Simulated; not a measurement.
# O4ClBi2Dy, PBE: a self-consistent calculation at fixed positions

Program: an electronic-structure code (development build), plane waves with its own PAW datasets. The cell matches entry 1526497 of the Crystallography Open Database, at 1.011 times its volume per atom.

## Input

Lengths are in Å, energies in eV and positions fractional. Keys for the starting density, mixing and convergence are left out.

```yaml
crystal:
  lattice:
    - [3.869386, 0.0, 0.0]
    - [0.0, 3.869386, 0.0]
    - [0.0, 0.0, 8.925261]
  atoms:
    - { symbol: O, position: [0.5, 0.0, 0.842] }
    - { symbol: O, position: [0.0, 0.5, 0.842] }
    - { symbol: O, position: [0.5, 0.0, 0.158] }
    - { symbol: O, position: [0.0, 0.5, 0.158] }
    - { symbol: Cl, position: [0.0, 0.0, 0.5] }
    - { symbol: Bi, position: [0.5, 0.5, 0.7187] }
    - { symbol: Bi, position: [0.5, 0.5, 0.2813] }
    - { symbol: Dy, position: [0.0, 0.0, 0.0] }
kpoints:
  mp_grid: { grid: [5, 5, 2], shift: [0.5, 0.5, 0.5] }
magnetization:
  spin_polarized: false
scf:
  occupations: { method: fermi_dirac }
  lower_state_search: "off"
hamiltonian:
  pseudopotentials: { kind: paw }
  xc: pbe
basis:
  ecutwfc: 420
```

## Result

- Free energy: -38749.2547 eV per cell, -4843.6568 eV per atom (its zero depends on the PAW datasets)
- Energy extrapolated to zero smearing: -38748.9048 eV per cell
- Valence electrons: 81
- k-points at the start of the run: 6
- Spin: not polarised

Electrons near each atom are the smooth valence density's integral over a sphere (radii in Å: O 0.95, Cl 1.28, Bi 1.40, Dy 1.40). The spheres may overlap, only waves up to 11 Å⁻¹ are summed, and the values aren't ionic charges.

| Atom | Electrons |
|---|---|
| O 1 | 5.69 |
| O 2 | 5.69 |
| O 3 | 5.69 |
| O 4 | 5.69 |
| Cl 5 | 6.19 |
| Bi 6 | 12.75 |
| Bi 7 | 12.75 |
| Dy 8 | 17.89 |

Long-wave Fourier components of the smooth valence density, as its integral over the cell times exp(-iG·r), in electrons:

| h k l | d, Å | Re | Im |
|---|---|---|---|
| 0 0 1 | 8.925 | 19.6 | 0.00 |
| 0 0 2 | 4.463 | -7.51 | 0.00 |
| 0 1 1 | 3.550 | 13.4 | 0.00 |
| 0 1 -1 | 3.550 | 13.4 | 0.00 |
| 1 0 1 | 3.550 | 13.4 | 0.00 |
| 1 0 -1 | 3.550 | 13.4 | 0.00 |
| 0 1 2 | 2.924 | 29.9 | 0.00 |
| 0 1 -2 | 2.924 | 29.9 | 0.00 |
| 1 0 2 | 2.924 | 29.9 | 0.00 |
| 1 0 -2 | 2.924 | 29.9 | 0.00 |
| 1 1 0 | 2.736 | 12.0 | 0.00 |
| 1 -1 0 | 2.736 | 12.0 | 0.00 |
| 1 1 1 | 2.616 | -3.15 | 0.00 |
| 1 1 -1 | 2.616 | -3.15 | 0.00 |

This state isn't known to be the ground state.
